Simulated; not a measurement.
# TeNi3O6, PBE: a self-consistent calculation at fixed positions

Program: an electronic-structure code (development build), plane waves with its own PAW datasets. The cell is strained, with displaced atoms. It was generated, and needn't be a real material.

## Input

Lengths are in Å, energies in eV and positions fractional. Keys for the starting density, mixing and convergence are left out.

```yaml
crystal:
  lattice:
    - [2.412603, 4.351216, 0.003997]
    - [-2.43402, 4.363581, 0.069326]
    - [-2.485564, 1.496672, 4.585093]
  atoms:
    - { symbol: Te, position: [0.737471, 0.559903, 0.145023] }
    - { symbol: Ni, position: [0.499627, 0.958646, 0.525674] }
    - { symbol: Ni, position: [0.204908, 0.579794, 0.629078] }
    - { symbol: Ni, position: [0.027228, 0.957465, 0.057415] }
    - { symbol: O, position: [0.922231, 0.468062, 0.848229] }
    - { symbol: O, position: [0.592321, 0.059906, 0.865674] }
    - { symbol: O, position: [0.345837, 0.737995, 0.87786] }
    - { symbol: O, position: [0.414676, 0.746638, 0.326794] }
    - { symbol: O, position: [0.790533, 0.108639, 0.338691] }
    - { symbol: O, position: [0.102243, 0.461543, 0.336713] }
kpoints:
  mp_grid: { grid: [5, 5, 4], shift: [0.0, 0.0, 0.5] }
magnetization:
  spin_polarized: false
scf:
  occupations: { method: fermi_dirac, width: 0.0105 }
  lower_state_search: "off"
hamiltonian:
  pseudopotentials: { kind: paw }
  xc: pbe
basis:
  ecutwfc: 420
```

## Result

- Free energy: -27893.3860 eV per cell, -2789.3386 eV per atom (its zero depends on the PAW datasets)
- Energy extrapolated to zero smearing: -27893.3841 eV per cell
- Valence electrons: 106
- k-points at the start of the run: 50
- Spin: not polarised

Electrons near each atom are the smooth valence density's integral over a sphere (radii in Å: Te 1.40, Ni 1.38, O 0.95). The spheres may overlap, only waves up to 11 Å⁻¹ are summed, and the values aren't ionic charges.

| Atom | Electrons |
|---|---|
| Te 1 | 15.81 |
| Ni 2 | 18.04 |
| Ni 3 | 18.02 |
| Ni 4 | 18.37 |
| O 5 | 5.76 |
| O 6 | 5.77 |
| O 7 | 5.76 |
| O 8 | 5.83 |
| O 9 | 5.82 |
| O 10 | 5.87 |

Long-wave Fourier components of the smooth valence density, as its integral over the cell times exp(-iG·r), in electrons:

| h k l | d, Å | Re | Im |
|---|---|---|---|
| 0 0 1 | 4.538 | -1.76 | -2.82 |
| 1 1 0 | 4.130 | 0.05 | 0.54 |
| 0 1 1 | 4.087 | 0.62 | -4.71 |
| 1 0 0 | 4.019 | 1.37 | -5.67 |
| 1 1 1 | 3.698 | 5.96 | -19.3 |
| 1 0 -1 | 3.615 | 5.77 | 20.1 |
| 0 1 0 | 3.552 | 4.03 | 21.0 |
| 0 1 2 | 2.696 | 35.3 | 10.0 |
| 1 1 -1 | 2.661 | 31.8 | -4.32 |
| 1 0 1 | 2.632 | 31.9 | 6.55 |
| 1 2 1 | 2.496 | 33.8 | 3.94 |
| 2 1 0 | 2.486 | 32.2 | 1.10 |
| 1 -1 -1 | 2.423 | 32.9 | -3.91 |
| 1 1 2 | 2.327 | 3.79 | -5.35 |

This state isn't known to be the ground state.
